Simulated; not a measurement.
# La4Se3O4, r2SCAN: a self-consistent calculation at fixed positions

Program: an electronic-structure code (development build), plane waves with its own PAW datasets. The cell is strained, with displaced atoms. It was generated, and needn't be a real material.

## Input

Lengths are in Å, energies in eV and positions fractional. Keys for the starting density, mixing and convergence are left out.

```yaml
crystal:
  lattice:
    - [-8.405035, -0.13217, 0.025202]
    - [-0.063076, -4.060432, -0.059034]
    - [0.012202, 2.125124, 6.5539]
  atoms:
    - { symbol: La, position: [0.001032, 0.010597, 0.987549] }
    - { symbol: La, position: [0.510066, 0.037215, 0.058066] }
    - { symbol: La, position: [0.76715, 0.674522, 0.345457] }
    - { symbol: La, position: [0.233406, 0.67339, 0.383291] }
    - { symbol: Se, position: [0.631416, 0.366149, 0.705239] }
    - { symbol: Se, position: [0.348849, 0.368617, 0.733965] }
    - { symbol: Se, position: [0.988182, 0.317489, 0.642273] }
    - { symbol: O, position: [0.741056, 0.076364, 0.16697] }
    - { symbol: O, position: [0.232042, 0.081172, 0.175576] }
    - { symbol: O, position: [0.010762, 0.570249, 0.176814] }
    - { symbol: O, position: [0.498741, 0.6478, 0.240336] }
kpoints:
  mp_grid: { grid: [2, 5, 3], shift: [0.0, 0.0, 0.0] }
magnetization:
  spin_polarized: false
scf:
  occupations: { method: fermi_dirac, width: 0.0564 }
  lower_state_search: "off"
hamiltonian:
  pseudopotentials: { kind: paw }
  xc: r2scan
basis:
  ecutwfc: 500
```

## Result

- Free energy: -43789.9744 eV per cell, -3980.9068 eV per atom (its zero depends on the PAW datasets)
- Energy extrapolated to zero smearing: -43789.9744 eV per cell
- Valence electrons: 116
- k-points at the start of the run: 16
- Spin: not polarised

Electrons near each atom are the smooth valence density's integral over a sphere (radii in Å: La 1.40, Se 1.40, O 0.95). The spheres may overlap, only waves up to 11 Å⁻¹ are summed, and the values aren't ionic charges.

| Atom | Electrons |
|---|---|
| La 1 | 8.30 |
| La 2 | 8.47 |
| La 3 | 8.30 |
| La 4 | 8.23 |
| Se 5 | 15.09 |
| Se 6 | 15.12 |
| Se 7 | 15.16 |
| O 8 | 5.84 |
| O 9 | 5.73 |
| O 10 | 5.79 |
| O 11 | 5.75 |

Long-wave Fourier components of the smooth valence density, as the integral over the cell of the density times exp(-iG·r), in electrons:

| h k l | d, Å | Re | Im |
|---|---|---|---|
| 1 0 0 | 8.402 | -1.65 | 0.00 |
| 0 0 1 | 6.522 | -1.04 | 3.92 |
| 1 0 1 | 5.169 | -2.27 | -4.49 |
| 1 0 -1 | 5.136 | -5.04 | 3.32 |
| 2 0 0 | 4.201 | 8.07 | -1.99 |
| 0 1 -1 | 3.907 | -13.2 | 20.3 |
| 0 1 0 | 3.843 | -14.6 | -20.1 |
| 1 1 -1 | 3.582 | 1.99 | -3.11 |
| 2 0 1 | 3.542 | 4.23 | 9.31 |
| 1 1 0 | 3.537 | 3.79 | 1.02 |
| 2 0 -1 | 3.521 | 10.7 | -10.2 |
| 1 -1 1 | 3.505 | 5.10 | 4.76 |
| 1 -1 0 | 3.454 | 3.17 | 1.17 |
| 0 0 2 | 3.261 | -29.6 | -25.7 |

This state isn't known to be the ground state.
